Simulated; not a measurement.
# Ce12Al4, r2SCAN: a self-consistent calculation at fixed positions

Program: an electronic-structure code (development build), plane waves with its own PAW datasets. The cell is strained, with displaced atoms. It was generated, and needn't be a real material.

## Input

Lengths are in Å, energies in eV and positions fractional. Keys for the starting density, mixing and convergence are left out.

```yaml
crystal:
  lattice:
    - [12.59339775, 0.05426887, -0.17567385]
    - [0.0232444, 5.32038855, -0.06634031]
    - [-0.05905726, -0.08490128, 6.91778352]
  atoms:
    - { symbol: Ce, position: [0.65294326, 0.24687627, 0.48811843] }
    - { symbol: Ce, position: [0.34539713, 0.74043721, 0.5084194] }
    - { symbol: Ce, position: [0.1920852, 0.24626427, 0.04139429] }
    - { symbol: Ce, position: [0.8119847, 0.75977135, 0.95487671] }
    - { symbol: Ce, position: [0.43443087, 0.25748455, 0.79040892] }
    - { symbol: Ce, position: [0.56613557, 0.74229211, 0.2132766] }
    - { symbol: Al, position: [0.1567049, 0.24250078, 0.49857537] }
    - { symbol: Al, position: [0.84007287, 0.74190343, 0.49940516] }
    - { symbol: Ce, position: [0.93981307, 0.23846956, 0.21993463] }
    - { symbol: Ce, position: [0.06240861, 0.7450492, 0.78305876] }
    - { symbol: Al, position: [0.6904747, 0.25394616, 0.94981777] }
    - { symbol: Al, position: [0.308748, 0.74346226, 0.04970263] }
    - { symbol: Ce, position: [0.40042858, 0.25109467, 0.26565253] }
    - { symbol: Ce, position: [0.59953139, 0.74914866, 0.73464558] }
    - { symbol: Ce, position: [0.92856702, 0.25207502, 0.73355776] }
    - { symbol: Ce, position: [0.06747612, 0.74937208, 0.26065059] }
kpoints:
  mp_grid: { grid: [2, 4, 3], shift: [0.5, 0.0, 0.5] }
magnetization:
  spin_polarized: false
scf:
  occupations: { method: fermi_dirac }
  lower_state_search: standard
hamiltonian:
  pseudopotentials: { kind: paw }
  xc: r2scan
basis:
  ecutwfc: 500
```

## Result

- Free energy: -81238.4807 eV per cell, -5077.4050 eV per atom (its zero depends on the PAW datasets)
- Energy extrapolated to zero smearing: -81237.5549 eV per cell
- Valence electrons: 156
- k-points at the start of the run: 12
- Spin: not polarised

Electrons near each atom are the smooth valence density's integral over a sphere (radii in Å: Ce 1.40, Al 1.40). The spheres may overlap, only waves up to 11 Å⁻¹ are summed, and the values aren't ionic charges.

| Atom | Electrons |
|---|---|
| Ce 1 | 9.39 |
| Ce 2 | 9.38 |
| Ce 3 | 9.45 |
| Ce 4 | 9.45 |
| Ce 5 | 9.38 |
| Ce 6 | 9.38 |
| Al 7 | 1.88 |
| Al 8 | 1.88 |
| Ce 9 | 9.42 |
| Ce 10 | 9.41 |
| Al 11 | 1.97 |
| Al 12 | 1.99 |
| Ce 13 | 9.52 |
| Ce 14 | 9.51 |
| Ce 15 | 9.44 |
| Ce 16 | 9.45 |

Long-wave Fourier components of the smooth valence density, as its integral over the cell times exp(-iG·r), in electrons:

| h k l | d, Å | Re | Im |
|---|---|---|---|
| 1 0 0 | 12.591 | -1.10 | -0.01 |
| 0 0 1 | 6.915 | 4.14 | -0.15 |
| 2 0 0 | 6.296 | 19.0 | 0.30 |
| 1 0 -1 | 6.119 | 22.4 | -0.48 |
| 1 0 1 | 6.005 | 3.06 | -0.36 |
| 0 1 0 | 5.319 | -0.48 | -0.01 |
| 1 1 0 | 4.914 | -3.16 | 1.32 |
| 1 -1 0 | 4.885 | 6.13 | 0.68 |
| 2 0 -1 | 4.708 | -2.36 | 0.54 |
| 2 0 1 | 4.604 | -3.69 | -0.42 |
| 0 1 -1 | 4.267 | 4.81 | 0.94 |
| 3 0 0 | 4.197 | 10.0 | 0.69 |
| 0 1 1 | 4.167 | -3.30 | -0.53 |
| 2 1 0 | 4.080 | 16.2 | 0.14 |

This state isn't known to be the ground state.
